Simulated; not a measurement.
# BaNiY2O5, r2SCAN +U: a self-consistent calculation at fixed positions

Program: an electronic-structure code (development build), plane waves with its own PAW datasets. The cell is strained, with displaced atoms. It was generated, and needn't be a real material.

## Input

Lengths are in Å, energies in eV and positions fractional. Keys for the starting density, mixing and convergence are left out.

```yaml
crystal:
  lattice:
    - [-0.133084, 5.82464, -0.070334]
    - [3.606254, -0.086848, -0.120115]
    - [1.917295, 2.93795, -5.760248]
  atoms:
    - { symbol: Ba, position: [0.996675, 0.985816, 0.994823] }
    - { symbol: Ni, position: [0.512285, 0.495892, 0.996493] }
    - { symbol: "Y", position: [0.725502, 0.203946, 0.590526] }
    - { symbol: "Y", position: [0.316903, 0.80844, 0.408856] }
    - { symbol: O, position: [0.10817, 0.347407, 0.306361] }
    - { symbol: O, position: [0.585935, 0.340617, 0.30859] }
    - { symbol: O, position: [0.885803, 0.649393, 0.700495] }
    - { symbol: O, position: [0.400835, 0.618161, 0.713954] }
    - { symbol: O, position: [0.482914, 0.001262, 0.013528] }
kpoints:
  mp_grid: { grid: [4, 5, 3], shift: [0.0, 0.5, 0.5] }
magnetization:
  spin_polarized: true
scf:
  occupations: { method: gaussian, width: 0.0291 }
hamiltonian:
  pseudopotentials: { kind: paw }
  xc: r2scan
  hubbard:
    projectors: all-electron-ortho-atomic
    sites: [{ species: Ni, l: d, u_eff: 4.09 }]
    double_counting: amf
basis:
  ecutwfc: 500
```

## Result

- Free energy: -22387.3791 eV per cell, -2487.4866 eV per atom (its zero depends on the PAW datasets)
- Energy extrapolated to zero smearing: -22387.3791 eV per cell
- Valence electrons: 80
- k-points at the start of the run: 31
- Spin: collinear
- Total spin moment of the cell: about 2.0 μB

Electrons near each atom are the smooth valence density's integral over a sphere (radii in Å: Ba 1.40, Ni 1.38, Y 1.40, O 0.95). The spheres may overlap, only waves up to 11 Å⁻¹ are summed, and the values aren't ionic charges. The spin moments are the program's own, from other spheres that don't overlap.

| Atom | Electrons | Spin moment, μB |
|---|---|---|
| Ba 1 | 7.39 | 0.00 |
| Ni 2 | 18.27 | 1.60 |
| Y 3 | 9.12 | 0.00 |
| Y 4 | 9.13 | 0.01 |
| O 5 | 5.74 | 0.04 |
| O 6 | 5.76 | 0.04 |
| O 7 | 5.77 | 0.04 |
| O 8 | 5.72 | 0.05 |
| O 9 | 5.93 | 0.03 |

Eigenvalues of the Hubbard occupation matrices (spin up; spin down):

- Ni 2 3d: 0.98 0.99 0.99 1.00 1.00; 0.10 0.18 0.99 0.99 0.99

Long-wave Fourier components of the smooth valence density, as its integral over the cell times exp(-iG·r), in electrons:

| h k l | d, Å | Re | Im |
|---|---|---|---|
| 0 0 1 | 5.654 | 7.67 | 0.39 |
| 1 0 1 | 5.231 | -20.5 | 1.46 |
| 1 0 0 | 5.119 | -20.3 | 1.11 |
| 0 1 1 | 3.495 | -13.2 | -0.97 |
| 0 1 0 | 3.365 | -13.2 | -1.05 |
| 1 0 2 | 3.203 | -4.53 | -0.29 |
| 1 -1 0 | 3.128 | 3.27 | -1.24 |
| 1 0 -1 | 3.126 | -5.47 | -0.82 |
| 1 1 1 | 2.996 | 2.34 | 1.80 |
| 2 0 1 | 2.909 | 12.7 | -3.89 |
| 0 0 2 | 2.827 | 10.4 | 1.38 |
| 1 -1 -1 | 2.788 | 19.5 | -4.01 |
| 1 1 2 | 2.726 | 19.1 | -1.02 |
| 0 1 2 | 2.693 | 3.95 | -1.35 |

This state isn't known to be the ground state.
